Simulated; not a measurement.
# Gd3NIn, PBE: a self-consistent calculation at fixed positions

Program: an electronic-structure code (development build), plane waves with its own PAW datasets. The cell matches entry 1533897 of the Crystallography Open Database, at 1.029 times its volume per atom.

## Input

Lengths are in Å, energies in eV and positions fractional. Keys for the starting density, mixing and convergence are left out.

```yaml
crystal:
  lattice:
    - [4.909426, 0.0, 0.0]
    - [0.0, 4.909426, 0.0]
    - [0.0, 0.0, 4.909426]
  atoms:
    - { symbol: Gd, position: [0.5, 0.5, 0.0] }
    - { symbol: Gd, position: [0.0, 0.5, 0.5] }
    - { symbol: Gd, position: [0.5, 0.0, 0.5] }
    - { symbol: "N", position: [0.5, 0.5, 0.5] }
    - { symbol: In, position: [0.0, 0.0, 0.0] }
kpoints:
  mp_grid: { grid: [4, 4, 4], shift: [0.0, 0.0, 0.0] }
magnetization:
  spin_polarized: false
scf:
  occupations: { method: fermi_dirac }
  lower_state_search: "off"
hamiltonian:
  pseudopotentials: { kind: paw }
  xc: pbe
basis:
  ecutwfc: 420
```

## Result

- Free energy: -33962.0913 eV per cell, -6792.4183 eV per atom (its zero depends on the PAW datasets)
- Energy extrapolated to zero smearing: -33960.9050 eV per cell
- Valence electrons: 72
- k-points at the start of the run: 10
- Spin: not polarised

Electrons near each atom are the smooth valence density's integral over a sphere (radii in Å: Gd 1.40, N 1.02, In 1.40). The spheres may overlap, only waves up to 11 Å⁻¹ are summed, and the values aren't ionic charges.

| Atom | Electrons |
|---|---|
| Gd 1 | 15.90 |
| Gd 2 | 15.90 |
| Gd 3 | 15.90 |
| N 4 | 4.80 |
| In 5 | 11.52 |

Long-wave Fourier components of the smooth valence density, as its integral over the cell times exp(-iG·r), in electrons:

| h k l | d, Å | Re | Im |
|---|---|---|---|
| 0 0 1 | 4.909 | -8.26 | 0.00 |
| 0 1 0 | 4.909 | -8.26 | 0.00 |
| 1 0 0 | 4.909 | -8.26 | 0.00 |
| 0 1 1 | 3.471 | 0.65 | 0.00 |
| 0 1 -1 | 3.471 | 0.65 | 0.00 |
| 1 0 1 | 3.471 | 0.65 | 0.00 |
| 1 0 -1 | 3.471 | 0.65 | 0.00 |
| 1 1 0 | 3.471 | 0.65 | 0.00 |
| 1 -1 0 | 3.471 | 0.65 | 0.00 |
| 1 1 1 | 2.834 | 33.9 | 0.00 |
| 1 1 -1 | 2.834 | 33.9 | 0.00 |
| 1 -1 1 | 2.834 | 33.9 | 0.00 |
| 1 -1 -1 | 2.834 | 33.9 | 0.00 |
| 0 0 2 | 2.455 | 35.0 | 0.00 |

This state isn't known to be the ground state.
